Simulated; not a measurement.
# Se6Tl6B2, r2SCAN: a self-consistent calculation at fixed positions

Program: an electronic-structure code (development build), plane waves with its own PAW datasets. The cell is a known structure type with other elements put in, at an estimated volume, with no exact symmetry. It was generated, and needn't be a real material.

## Input

Lengths are in Å, energies in eV and positions fractional. Keys for the starting density, mixing and convergence are left out.

```yaml
crystal:
  lattice:
    - [5.64432244, -0.04692626, -0.02809462]
    - [-0.0836027, 9.91481713, -0.11456063]
    - [-1.0150915, -0.07007056, 6.79609764]
  atoms:
    - { symbol: Se, position: [0.680986, 0.243312, 0.407256] }
    - { symbol: Se, position: [0.339654, 0.762625, 0.555786] }
    - { symbol: Tl, position: [0.729621, 0.538791, 0.342812] }
    - { symbol: Tl, position: [0.251631, 0.036951, 0.653509] }
    - { symbol: Tl, position: [0.259631, 0.456234, 0.679033] }
    - { symbol: Tl, position: [0.703976, 0.951963, 0.324054] }
    - { symbol: B, position: [0.416862, 0.26901, 0.265538] }
    - { symbol: B, position: [0.582806, 0.748049, 0.753588] }
    - { symbol: Se, position: [0.202695, 0.104918, 0.169014] }
    - { symbol: Se, position: [0.737056, 0.56923, 0.819976] }
    - { symbol: Se, position: [0.74357, 0.913699, 0.860459] }
    - { symbol: Se, position: [0.254091, 0.419855, 0.193113] }
    - { symbol: Tl, position: [0.821911, 0.237025, 0.958742] }
    - { symbol: Tl, position: [0.228226, 0.740758, 0.038142] }
kpoints:
  mp_grid: { grid: [3, 2, 3], shift: [0.5, 0.0, 0.0] }
magnetization:
  spin_polarized: false
scf:
  occupations: { method: fermi_dirac }
  lower_state_search: "off"
hamiltonian:
  pseudopotentials: { kind: paw }
  xc: r2scan
basis:
  ecutwfc: 500
```

## Result

- Free energy: -101936.7818 eV per cell, -7281.1987 eV per atom (its zero depends on the PAW datasets)
- Energy extrapolated to zero smearing: -101936.7813 eV per cell
- Valence electrons: 180
- k-points at the start of the run: 10
- Spin: not polarised

Electrons near each atom are the smooth valence density's integral over a sphere (radii in Å: Se 1.40, Tl 1.40, B 1.15). The spheres may overlap, only waves up to 11 Å⁻¹ are summed, and the values aren't ionic charges.

| Atom | Electrons |
|---|---|
| Se 1 | 15.51 |
| Se 2 | 15.36 |
| Tl 3 | 11.19 |
| Tl 4 | 11.18 |
| Tl 5 | 11.17 |
| Tl 6 | 11.18 |
| B 7 | 3.66 |
| B 8 | 3.23 |
| Se 9 | 15.15 |
| Se 10 | 15.11 |
| Se 11 | 15.18 |
| Se 12 | 15.35 |
| Tl 13 | 11.21 |
| Tl 14 | 11.14 |

Long-wave Fourier components of the smooth valence density, as its integral over the cell times exp(-iG·r), in electrons:

| h k l | d, Å | Re | Im |
|---|---|---|---|
| 0 1 0 | 9.912 | -0.37 | -2.01 |
| 0 0 1 | 6.790 | 0.99 | -4.90 |
| 0 1 -1 | 5.663 | 29.5 | 0.21 |
| 1 0 0 | 5.577 | -14.5 | 0.04 |
| 0 1 1 | 5.542 | -25.8 | -1.67 |
| 0 2 0 | 4.956 | 9.33 | 0.37 |
| 1 -1 0 | 4.903 | -0.07 | 9.83 |
| 1 1 0 | 4.820 | 5.44 | -7.11 |
| 1 0 -1 | 4.675 | 29.6 | 3.54 |
| 1 -1 -1 | 4.229 | 17.5 | 7.85 |
| 1 1 -1 | 4.227 | -20.3 | 4.29 |
| 0 2 -1 | 4.048 | 2.59 | -7.85 |
| 1 0 1 | 4.019 | 9.09 | 2.79 |
| 0 2 1 | 3.959 | 0.52 | 3.27 |

This state isn't known to be the ground state.
